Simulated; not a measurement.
# TeTa, r2SCAN: a self-consistent calculation at fixed positions

Program: an electronic-structure code (development build), plane waves with its own PAW datasets. The system is an isolated atom, molecule or cluster in a periodic box.

## Input

Lengths are in Å, energies in eV and positions fractional. Keys for the starting density, mixing and convergence are left out.

```yaml
crystal:
  lattice:
    - [12.65223, 0.0, 0.0]
    - [0.0, 13.945711, 0.0]
    - [0.0, 0.0, 8.937565]
  atoms:
    - { symbol: Te, position: [0.467061, 0.126985, 0.384106] }
    - { symbol: Ta, position: [0.605306, 0.907702, 0.377781] }
kpoints:
  mp_grid: { grid: [1, 1, 1], shift: [0.0, 0.0, 0.0] }
magnetization:
  spin_polarized: false
scf:
  occupations: { method: fermi_dirac }
  lower_state_search: "off"
hamiltonian:
  pseudopotentials: { kind: paw }
  xc: r2scan
basis:
  ecutwfc: 500
```

## Result

- Free energy: -16928.6659 eV per cell, -8464.3330 eV per atom (its zero depends on the PAW datasets)
- Energy extrapolated to zero smearing: -16928.5461 eV per cell
- Valence electrons: 29
- k-points at the start of the run: 1
- Spin: not polarised

Electrons near each atom are the smooth valence density's integral over a sphere (radii in Å: Te 1.40, Ta 1.40). The spheres may overlap, only waves up to 11 Å⁻¹ are summed, and the values aren't ionic charges.

| Atom | Electrons |
|---|---|
| Te 1 | 13.85 |
| Ta 2 | 10.55 |

Long-wave Fourier components of the smooth valence density, as its integral over the cell times exp(-iG·r), in electrons:

| h k l | d, Å | Re | Im |
|---|---|---|---|
| 0 1 0 | 13.946 | 21.3 | -4.58 |
| 1 0 0 | 12.652 | -24.9 | 4.24 |
| 1 1 0 | 9.370 | -24.2 | 9.39 |
| 1 -1 0 | 9.370 | -12.1 | -1.70 |
| 0 0 1 | 8.938 | -19.5 | -18.0 |
| 0 1 1 | 7.525 | -17.1 | -9.89 |
| 0 1 -1 | 7.525 | -11.6 | 16.7 |
| 1 0 1 | 7.300 | 19.6 | 12.8 |
| 1 0 -1 | 7.300 | 14.1 | -18.1 |
| 0 2 0 | 6.973 | 4.24 | -4.35 |
| 1 1 1 | 6.467 | 22.1 | 8.65 |
| 1 1 -1 | 6.467 | 10.5 | -21.6 |
| 1 -1 1 | 6.467 | 7.36 | 9.12 |
| 1 -1 -1 | 6.467 | 9.12 | -5.96 |

This state isn't known to be the ground state.
